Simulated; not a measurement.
# Cr4S8Cd2, a composed functional: a self-consistent calculation at fixed positions

Program: an electronic-structure code (development build), plane waves with its own PAW datasets. The cell matches entry 1541138 of the Crystallography Open Database, at 0.992 times its volume per atom.

## Input

Lengths are in Å, energies in eV and positions fractional. Keys for the starting density, mixing and convergence are left out.

```yaml
crystal:
  lattice:
    - [0.0, 5.09437257, 5.09437257]
    - [5.09437257, 0.0, 5.09437257]
    - [5.09437257, 5.09437257, 0.0]
  atoms:
    - { symbol: Cr, position: [0.625, 0.625, 0.625] }
    - { symbol: Cr, position: [0.125, 0.625, 0.625] }
    - { symbol: Cr, position: [0.625, 0.625, 0.125] }
    - { symbol: Cr, position: [0.625, 0.125, 0.625] }
    - { symbol: S, position: [0.3893, 0.3893, 0.3893] }
    - { symbol: S, position: [0.4179, 0.8607, 0.8607] }
    - { symbol: S, position: [0.3893, 0.3893, 0.8321] }
    - { symbol: S, position: [0.8607, 0.4179, 0.8607] }
    - { symbol: S, position: [0.8321, 0.3893, 0.3893] }
    - { symbol: S, position: [0.8607, 0.8607, 0.8607] }
    - { symbol: S, position: [0.3893, 0.8321, 0.3893] }
    - { symbol: S, position: [0.8607, 0.8607, 0.4179] }
    - { symbol: Cd, position: [0.0, 0.0, 0.0] }
    - { symbol: Cd, position: [0.25, 0.25, 0.25] }
kpoints:
  mp_grid: { grid: [3, 3, 3], shift: [0.0, 0.0, 0.0] }
magnetization:
  spin_polarized: false
scf:
  occupations: { method: methfessel_paxton, width: 0.1019 }
  lower_state_search: "off"
hamiltonian:
  pseudopotentials: { kind: paw }
  xc: { exchange: { rpw86: 0.88, b88: 0.12 }, correlation: pbe }
basis:
  ecutwfc: 420
```

## Result

- Free energy: -37516.5160 eV per cell, -2679.7511 eV per atom (its zero depends on the PAW datasets)
- Energy extrapolated to zero smearing: -37516.5125 eV per cell
- Valence electrons: 144
- k-points at the start of the run: 4
- Spin: not polarised

Electrons near each atom are the smooth valence density's integral over a sphere (radii in Å: Cr 1.40, S 1.32, Cd 1.40). The spheres may overlap, only waves up to 11 Å⁻¹ are summed, and the values aren't ionic charges.

| Atom | Electrons |
|---|---|
| Cr 1 | 13.43 |
| Cr 2 | 13.43 |
| Cr 3 | 13.43 |
| Cr 4 | 13.43 |
| S 5 | 5.46 |
| S 6 | 5.46 |
| S 7 | 5.46 |
| S 8 | 5.46 |
| S 9 | 5.46 |
| S 10 | 5.46 |
| S 11 | 5.46 |
| S 12 | 5.46 |
| Cd 13 | 18.90 |
| Cd 14 | 18.90 |

Long-wave Fourier components of the smooth valence density, as its integral over the cell times exp(-iG·r), in electrons:

| h k l | d, Å | Re | Im |
|---|---|---|---|
| 0 0 1 | 5.883 | -3.44 | 3.44 |
| 0 1 0 | 5.883 | -3.44 | 3.44 |
| 1 0 0 | 5.883 | -3.44 | 3.44 |
| 1 1 1 | 5.883 | -3.44 | -3.44 |
| 0 1 -1 | 3.602 | 30.6 | 0.00 |
| 1 0 -1 | 3.602 | 30.6 | 0.00 |
| 1 1 2 | 3.602 | 30.6 | 0.00 |
| 1 2 1 | 3.602 | 30.6 | 0.00 |
| 1 -1 0 | 3.602 | 30.6 | 0.00 |
| 2 1 1 | 3.602 | 30.6 | 0.00 |
| 0 1 2 | 3.072 | 26.4 | 26.4 |
| 0 2 1 | 3.072 | 26.4 | 26.4 |
| 1 0 2 | 3.072 | 26.4 | 26.4 |
| 1 1 -1 | 3.072 | 26.4 | -26.4 |

This state isn't known to be the ground state.
